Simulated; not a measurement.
# Sb4Pd2Nd2Ag3IS, PBE: a self-consistent calculation at fixed positions

Program: an electronic-structure code (development build), plane waves with its own PAW datasets. The cell is a stack of two films. It was generated, and needn't be a real material.

## Input

Lengths are in Å, energies in eV and positions fractional. Keys for the starting density, mixing and convergence are left out.

```yaml
crystal:
  lattice:
    - [4.626257, -0.011585, 0.012138]
    - [0.011585, -4.581826, 0.015981]
    - [0.039135, -0.051526, 14.788215]
  atoms:
    - { symbol: Sb, position: [0.05849, 0.331921, 0.046352] }
    - { symbol: Sb, position: [0.554678, 0.846475, 0.040215] }
    - { symbol: Pd, position: [0.076941, 0.336894, 0.338916] }
    - { symbol: Pd, position: [0.568267, 0.844642, 0.336134] }
    - { symbol: Nd, position: [0.567408, 0.333531, 0.488717] }
    - { symbol: Nd, position: [0.050778, 0.837, 0.188739] }
    - { symbol: Sb, position: [0.568693, 0.327158, 0.140915] }
    - { symbol: Sb, position: [0.058905, 0.838351, 0.535758] }
    - { symbol: Ag, position: [0.351118, 0.551552, 0.840055] }
    - { symbol: Ag, position: [0.856883, 0.950191, 0.878632] }
    - { symbol: Ag, position: [0.252037, 0.069882, 0.70079] }
    - { symbol: I, position: [0.842311, 0.552962, 0.696134] }
    - { symbol: S, position: [0.375917, 0.076571, 0.891693] }
kpoints:
  mp_grid: { grid: [4, 4, 2], shift: [0.5, 0.5, 0.5] }
magnetization:
  spin_polarized: false
scf:
  occupations: { method: fermi_dirac }
  lower_state_search: "off"
hamiltonian:
  pseudopotentials: { kind: paw }
  xc: pbe
basis:
  ecutwfc: 420
```

## Result

- Free energy: -85727.8948 eV per cell, -6594.4534 eV per atom (its zero depends on the PAW datasets)
- Energy extrapolated to zero smearing: -85727.2411 eV per cell
- Valence electrons: 204
- k-points at the start of the run: 16
- Spin: not polarised

Electrons near each atom are the smooth valence density's integral over a sphere (radii in Å: Sb 1.40, Pd 1.40, Nd 1.40, Ag 1.40, I 1.40, S 1.32). The spheres may overlap, only waves up to 11 Å⁻¹ are summed, and the values aren't ionic charges.

| Atom | Electrons |
|---|---|
| Sb 1 | 13.29 |
| Sb 2 | 13.32 |
| Pd 3 | 17.02 |
| Pd 4 | 17.02 |
| Nd 5 | 11.44 |
| Nd 6 | 11.60 |
| Sb 7 | 13.39 |
| Sb 8 | 13.11 |
| Ag 9 | 18.14 |
| Ag 10 | 18.18 |
| Ag 11 | 17.97 |
| I 12 | 15.10 |
| S 13 | 5.64 |

Long-wave Fourier components of the smooth valence density, as its integral over the cell times exp(-iG·r), in electrons:

| h k l | d, Å | Re | Im |
|---|---|---|---|
| 0 0 1 | 14.788 | 13.1 | 6.15 |
| 0 0 2 | 7.394 | -11.2 | 8.82 |
| 0 0 3 | 4.929 | 3.49 | -14.8 |
| 1 0 0 | 4.626 | 4.89 | -7.38 |
| 0 1 0 | 4.582 | 7.95 | 4.16 |
| 1 0 1 | 4.422 | 2.14 | 9.62 |
| 1 0 -1 | 4.409 | -17.5 | -2.99 |
| 0 1 1 | 4.385 | -4.39 | 2.93 |
| 0 1 -1 | 4.368 | 11.1 | -2.01 |
| 1 0 2 | 3.931 | -3.79 | 2.35 |
| 1 0 -2 | 3.913 | -4.13 | 17.9 |
| 0 1 2 | 3.907 | -3.27 | 0.12 |
| 0 1 -2 | 3.882 | 12.1 | -5.79 |
| 0 0 4 | 3.697 | -20.6 | -16.8 |

This state isn't known to be the ground state.
